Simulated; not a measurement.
# BaF6Cr, r2SCAN: a self-consistent calculation at fixed positions

Program: an electronic-structure code (development build), plane waves with its own PAW datasets. The cell matches entry 1525278 of the Crystallography Open Database, at 0.966 times its volume per atom.

## Input

Lengths are in Å, energies in eV and positions fractional. Keys for the starting density, mixing and convergence are left out.

```yaml
crystal:
  lattice:
    - [3.62161863, 2.09094112, 2.35148219]
    - [-3.62161863, 2.09094112, 2.35148219]
    - [0.0, -4.18188225, 2.35148219]
  atoms:
    - { symbol: Ba, position: [0.5, 0.5, 0.5] }
    - { symbol: F, position: [0.26, 0.897, 0.26] }
    - { symbol: F, position: [0.26, 0.26, 0.897] }
    - { symbol: F, position: [0.897, 0.26, 0.26] }
    - { symbol: F, position: [0.74, 0.103, 0.74] }
    - { symbol: F, position: [0.103, 0.74, 0.74] }
    - { symbol: F, position: [0.74, 0.74, 0.103] }
    - { symbol: Cr, position: [0.0, 0.0, 0.0] }
kpoints:
  mp_grid: { grid: [4, 4, 4], shift: [0.5, 0.5, 0.5] }
magnetization:
  spin_polarized: true
scf:
  occupations: { method: fermi_dirac }
hamiltonian:
  pseudopotentials: { kind: paw }
  xc: r2scan
basis:
  ecutwfc: 500
```

## Result

- Free energy: -14215.1891 eV per cell, -1776.8986 eV per atom (its zero depends on the PAW datasets)
- Energy extrapolated to zero smearing: -14215.1765 eV per cell
- Valence electrons: 66
- k-points at the start of the run: 32 (the crystal's symmetry wasn't imposed)
- Spin: collinear
- Total spin moment of the cell: about 2.0 μB

Electrons near each atom are the smooth valence density's integral over a sphere (radii in Å: Ba 1.40, F 0.96, Cr 1.40). The spheres may overlap, only waves up to 11 Å⁻¹ are summed, and the values aren't ionic charges. The spin moments are the program's own, from other spheres that don't overlap.

| Atom | Electrons | Spin moment, μB |
|---|---|---|
| Ba 1 | 7.31 | 0.00 |
| F 2 | 6.76 | 0.01 |
| F 3 | 6.76 | 0.01 |
| F 4 | 6.77 | 0.02 |
| F 5 | 6.76 | 0.01 |
| F 6 | 6.77 | 0.02 |
| F 7 | 6.76 | 0.01 |
| Cr 8 | 15.52 | 1.60 |

Long-wave Fourier components of the smooth valence density, as its integral over the cell times exp(-iG·r), in electrons:

| h k l | d, Å | Re | Im |
|---|---|---|---|
| 0 1 0 | 4.688 | 13.8 | 0.00 |
| 1 0 0 | 4.688 | 13.8 | 0.00 |
| 0 0 1 | 4.688 | 13.8 | 0.00 |
| 1 -1 0 | 3.622 | 11.0 | 0.00 |
| 0 1 -1 | 3.622 | 11.0 | 0.00 |
| 1 0 -1 | 3.622 | 11.0 | 0.00 |
| 0 1 1 | 3.075 | 14.0 | 0.00 |
| 1 0 1 | 3.075 | 14.0 | 0.00 |
| 1 1 0 | 3.075 | 14.0 | 0.00 |
| 1 -1 1 | 2.866 | 15.1 | 0.00 |
| 1 -1 -1 | 2.866 | 15.0 | 0.00 |
| 1 1 -1 | 2.866 | 15.1 | 0.00 |
| 1 1 1 | 2.352 | -18.6 | 0.00 |
| 0 2 0 | 2.344 | -6.47 | 0.00 |

This state isn't known to be the ground state.
